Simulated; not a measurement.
# CsNbO3, PBEsol with spin-orbit coupling: a self-consistent calculation at fixed positions

Program: an electronic-structure code (development build), plane waves with its own PAW datasets. The cell is a known structure type with other elements put in, at an estimated volume. It was generated, and needn't be a real material.

## Input

Lengths are in Å, energies in eV and positions fractional. Keys for the starting density, mixing and convergence are left out.

```yaml
crystal:
  lattice:
    - [-4.067502, 0.0, 0.0]
    - [0.0, -2.964611, 2.986508]
    - [0.0, 2.964611, 2.986508]
  atoms:
    - { symbol: Cs, position: [0.0, 0.02736, 0.02736] }
    - { symbol: Nb, position: [0.5, 0.5057, 0.5057], spin: 1, spin_axis: [0.0, 0.7045, 0.7097] }
    - { symbol: O, position: [0.0, 0.5487, 0.5487] }
    - { symbol: O, position: [0.5, 0.0581, 0.5403] }
    - { symbol: O, position: [0.5, 0.5403, 0.0581] }
kpoints:
  mp_grid: { grid: [5, 4, 4], shift: [0.5, 0.0, 0.0] }
magnetization:
  noncollinear: true
  spin_orbit: true
scf:
  occupations: { method: fermi_dirac }
hamiltonian:
  pseudopotentials: { kind: paw_fr }
  xc: pbesol
basis:
  ecutwfc: 420
```

## Result

- Free energy: -11773.2580 eV per cell, -2354.6516 eV per atom (its zero depends on the PAW datasets)
- Energy extrapolated to zero smearing: -11773.2580 eV per cell
- Valence electrons: 40
- k-points at the start of the run: 50
- Spin: spinor wavefunctions, with every site's spin moment under 0.01 μB

Electrons near each atom are the smooth valence density's integral over a sphere (radii in Å: Cs 1.40, Nb 1.40, O 0.95). The spheres may overlap, only waves up to 11 Å⁻¹ are summed, and the values aren't ionic charges.

| Atom | Electrons |
|---|---|
| Cs 1 | 6.81 |
| Nb 2 | 11.81 |
| O 3 | 5.68 |
| O 4 | 5.68 |
| O 5 | 5.68 |

Long-wave Fourier components of the smooth valence density, as the integral over the cell of the density times exp(-iG·r), in electrons:

| h k l | d, Å | Re | Im |
|---|---|---|---|
| 0 0 1 | 4.208 | -8.98 | 0.42 |
| 0 1 0 | 4.208 | -8.98 | 0.42 |
| 1 0 0 | 4.067 | -8.85 | 0.00 |
| 0 1 1 | 2.986 | 5.77 | 1.23 |
| 0 1 -1 | 2.965 | 5.05 | 0.00 |
| 1 0 1 | 2.925 | 5.15 | 1.14 |
| 1 0 -1 | 2.925 | 5.15 | -1.14 |
| 1 1 0 | 2.925 | 5.15 | 1.14 |
| 1 -1 0 | 2.925 | 5.15 | -1.14 |
| 1 1 1 | 2.407 | 5.64 | -6.77 |
| 1 -1 -1 | 2.407 | 5.64 | 6.77 |
| 1 1 -1 | 2.396 | 7.73 | 0.00 |
| 1 -1 1 | 2.396 | 7.73 | 0.00 |
| 0 0 2 | 2.104 | 12.7 | -6.20 |

This state isn't known to be the ground state.
